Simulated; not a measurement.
# Pb2Ag2Br2O2, PBE: a self-consistent calculation at fixed positions

Program: an electronic-structure code (development build), plane waves with its own PAW datasets. The cell matches entry 1509154 of the Crystallography Open Database, at 1.046 times its volume per atom.

## Input

Lengths are in Å, energies in eV and positions fractional. Keys for the starting density, mixing and convergence are left out.

```yaml
crystal:
  lattice:
    - [4.04164, 0.0, 0.0]
    - [0.0, 4.04164, 0.0]
    - [0.0, 0.0, 11.238622]
  atoms:
    - { symbol: Pb, position: [0.25, 0.25, 0.8912] }
    - { symbol: Pb, position: [0.75, 0.75, 0.1088] }
    - { symbol: Ag, position: [0.25, 0.25, 0.3447] }
    - { symbol: Ag, position: [0.75, 0.75, 0.6553] }
    - { symbol: Br, position: [0.25, 0.25, 0.596] }
    - { symbol: Br, position: [0.75, 0.75, 0.404] }
    - { symbol: O, position: [0.75, 0.25, 0.0] }
    - { symbol: O, position: [0.25, 0.75, 0.0] }
kpoints:
  mp_grid: { grid: [5, 5, 2], shift: [0.0, 0.0, 0.0] }
magnetization:
  spin_polarized: false
scf:
  occupations: { method: fermi_dirac, width: 0.0223 }
  lower_state_search: "off"
hamiltonian:
  pseudopotentials: { kind: paw }
  xc: pbe
basis:
  ecutwfc: 420
```

## Result

- Free energy: -45694.5735 eV per cell, -5711.8217 eV per atom (its zero depends on the PAW datasets)
- Energy extrapolated to zero smearing: -45694.5734 eV per cell
- Valence electrons: 92
- k-points at the start of the run: 12
- Spin: not polarised

Electrons near each atom are the smooth valence density's integral over a sphere (radii in Å: Pb 1.40, Ag 1.40, Br 1.40, O 0.95). The spheres may overlap, only waves up to 11 Å⁻¹ are summed, and the values aren't ionic charges.

| Atom | Electrons |
|---|---|
| Pb 1 | 11.94 |
| Pb 2 | 11.94 |
| Ag 3 | 17.82 |
| Ag 4 | 17.82 |
| Br 5 | 6.07 |
| Br 6 | 6.07 |
| O 7 | 5.60 |
| O 8 | 5.60 |

Long-wave Fourier components of the smooth valence density, as its integral over the cell times exp(-iG·r), in electrons:

| h k l | d, Å | Re | Im |
|---|---|---|---|
| 0 0 1 | 11.239 | 0.92 | 0.00 |
| 0 0 2 | 5.619 | 7.36 | 0.00 |
| 0 1 1 | 3.803 | -7.74 | 0.00 |
| 0 1 -1 | 3.803 | 7.74 | 0.00 |
| 1 0 1 | 3.803 | -7.74 | 0.00 |
| 1 0 -1 | 3.803 | 7.74 | 0.00 |
| 0 0 3 | 3.746 | 31.8 | 0.00 |
| 0 1 2 | 3.281 | 34.7 | 0.00 |
| 0 1 -2 | 3.281 | -34.7 | 0.00 |
| 1 0 2 | 3.281 | 34.7 | 0.00 |
| 1 0 -2 | 3.281 | -34.7 | 0.00 |
| 1 1 0 | 2.858 | -35.1 | 0.00 |
| 1 -1 0 | 2.858 | 35.1 | 0.00 |
| 0 0 4 | 2.810 | -25.5 | 0.00 |

This state isn't known to be the ground state.
